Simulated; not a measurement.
# Br4Be2Cl, revPBE: a self-consistent calculation at fixed positions

Program: an electronic-structure code (development build), plane waves with its own PAW datasets. The cell is a crystal's, with a point defect. It was generated, and needn't be a real material.

## Input

Lengths are in Å, energies in eV and positions fractional. Keys for the starting density, mixing and convergence are left out.

```yaml
crystal:
  lattice:
    - [-0.047347, 0.142419, 5.594391]
    - [5.6027, 0.080634, -0.047569]
    - [2.900351, 5.455308, -2.687309]
  atoms:
    - { symbol: Br, position: [0.072671, 0.052269, 0.256726] }
    - { symbol: Br, position: [0.858617, 0.947898, 0.761109] }
    - { symbol: Br, position: [0.337862, 0.324097, 0.739093] }
    - { symbol: Br, position: [0.599818, 0.613239, 0.259836] }
    - { symbol: Be, position: [0.207245, 0.953711, 0.021643] }
    - { symbol: Be, position: [0.740959, 0.988172, 0.012583] }
    - { symbol: Cl, position: [0.656473, 0.132579, 0.234108] }
kpoints:
  mp_grid: { grid: [4, 4, 4], shift: [0.0, 0.0, 0.0] }
magnetization:
  spin_polarized: false
scf:
  occupations: { method: cold, width: 0.2902 }
  lower_state_search: "off"
hamiltonian:
  pseudopotentials: { kind: paw }
  xc: revpbe
basis:
  ecutwfc: 420
```

## Result

- Free energy: -12421.5397 eV per cell, -1774.5057 eV per atom (its zero depends on the PAW datasets)
- Energy extrapolated to zero smearing: -12421.5592 eV per cell
- Valence electrons: 39
- k-points at the start of the run: 36
- Spin: not polarised

Electrons near each atom are the smooth valence density's integral over a sphere (radii in Å: Br 1.40, Be 1.31, Cl 1.28). The spheres may overlap, only waves up to 11 Å⁻¹ are summed, and the values aren't ionic charges.

| Atom | Electrons |
|---|---|
| Br 1 | 6.27 |
| Br 2 | 6.25 |
| Br 3 | 6.14 |
| Br 4 | 6.07 |
| Be 5 | 1.94 |
| Be 6 | 2.24 |
| Cl 7 | 6.33 |

Long-wave Fourier components of the smooth valence density, as its integral over the cell times exp(-iG·r), in electrons:

| h k l | d, Å | Re | Im |
|---|---|---|---|
| 0 0 1 | 5.479 | 2.56 | -5.75 |
| 1 0 0 | 5.083 | -1.89 | 4.90 |
| 0 1 1 | 5.046 | 3.92 | -2.06 |
| 0 1 0 | 4.930 | 9.19 | -4.85 |
| 1 0 -1 | 4.880 | -5.16 | -2.02 |
| 1 -1 -1 | 3.992 | 0.48 | -3.89 |
| 1 1 0 | 3.921 | 4.49 | 5.18 |
| 1 1 1 | 3.276 | -7.22 | -3.77 |
| 1 -1 0 | 3.250 | 8.78 | 1.93 |
| 1 -1 -2 | 3.203 | -8.18 | -3.12 |
| 1 0 1 | 3.130 | 3.98 | 2.80 |
| 1 1 -1 | 3.108 | 7.42 | 5.02 |
| 0 1 2 | 3.101 | -4.79 | 3.41 |
| 0 1 -1 | 3.020 | 1.37 | 1.65 |

This state isn't known to be the ground state.
